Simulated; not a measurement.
# In2HgRe4Sn, PBE with spin-orbit coupling: a self-consistent calculation at fixed positions

Program: an electronic-structure code (development build), plane waves with its own PAW datasets. The cell is a crystal's, with a point defect. It was generated, and needn't be a real material.

## Input

Lengths are in Å, energies in eV and positions fractional. Keys for the starting density, mixing and convergence are left out.

```yaml
crystal:
  lattice:
    - [0.071089, 5.631686, 0.163221]
    - [5.538633, 0.071089, 0.025401]
    - [2.779464, 2.688193, -5.837843]
  atoms:
    - { symbol: In, position: [0.766658, 0.276081, 0.498763] }
    - { symbol: Hg, position: [0.986041, 0.002092, 0.003341] }
    - { symbol: Re, position: [0.374937, 0.430664, 0.715246], spin: 2, spin_axis: [0.39694, 0.3839, -0.8337] }
    - { symbol: Re, position: [0.601387, 0.132593, 0.265425], spin: 2, spin_axis: [0.39694, 0.3839, -0.8337] }
    - { symbol: Re, position: [0.909754, 0.877832, 0.729763], spin: 2, spin_axis: [0.39694, 0.3839, -0.8337] }
    - { symbol: Re, position: [0.114357, 0.639892, 0.268403], spin: 2, spin_axis: [0.39694, 0.3839, -0.8337] }
    - { symbol: In, position: [0.511959, 0.493852, 0.00658] }
    - { symbol: Sn, position: [0.06606, 0.208304, 0.187991] }
kpoints:
  mp_grid: { grid: [4, 4, 3], shift: [0.0, 0.5, 0.0] }
magnetization:
  noncollinear: true
  spin_orbit: true
scf:
  occupations: { method: gaussian, width: 0.0199 }
hamiltonian:
  pseudopotentials: { kind: paw_fr }
  xc: pbe
basis:
  ecutwfc: 420
```

## Result

- Free energy: -74634.0046 eV per cell, -9329.2506 eV per atom (its zero depends on the PAW datasets)
- Energy extrapolated to zero smearing: -74634.0033 eV per cell
- Valence electrons: 120
- k-points at the start of the run: 48
- Spin: spinor wavefunctions
- Total spin moment of the cell: about (3.4, 4.7, -2.2) μB

Electrons near each atom are the smooth valence density's integral over a sphere (radii in Å: In 1.40, Hg 1.40, Re 1.40, Sn 1.40). The spheres may overlap, only waves up to 11 Å⁻¹ are summed, and the values aren't ionic charges. The spin moments are the program's own, under a smooth weight round each atom that overlaps its neighbours', so an atom can show some of a neighbour's spin and they needn't add up to the total.

| Atom | Electrons | Spin moment (x, y, z), μB |
|---|---|---|
| In 1 | 12.37 | 0.05, 0.07, -0.03 |
| Hg 2 | 19.44 | 0.05, 0.07, -0.04 |
| Re 3 | 13.35 | 0.87, 0.98, -0.21 |
| Re 4 | 13.81 | 0.41, 0.50, -0.39 |
| Re 5 | 13.44 | 0.71, 1.00, -0.52 |
| Re 6 | 13.65 | 0.33, 0.75, -0.39 |
| In 7 | 12.19 | 0.04, 0.05, -0.03 |
| Sn 8 | 13.21 | 0.01, 0.01, -0.01 |

Long-wave Fourier components of the smooth valence density, as its integral over the cell times exp(-iG·r), in electrons:

| h k l | d, Å | Re | Im |
|---|---|---|---|
| 0 0 1 | 5.925 | 14.9 | -12.1 |
| 1 0 0 | 5.195 | 18.6 | 5.49 |
| 0 1 0 | 5.032 | 5.54 | -18.2 |
| 0 1 1 | 5.002 | -2.68 | 0.44 |
| 1 0 1 | 4.973 | 6.52 | -15.6 |
| 1 1 1 | 3.996 | 5.79 | 1.19 |
| 1 -1 0 | 3.897 | 20.2 | 5.41 |
| 1 1 0 | 3.385 | 33.3 | 25.6 |
| 1 0 -1 | 3.321 | 9.88 | -1.14 |
| 1 -1 -1 | 3.307 | 28.8 | -25.6 |
| 1 1 2 | 3.245 | 21.7 | -30.6 |
| 0 1 -1 | 3.228 | 18.3 | 7.83 |
| 1 -1 1 | 3.207 | 31.8 | 31.5 |
| 0 1 2 | 3.204 | -3.07 | -5.03 |

This state isn't known to be the ground state.
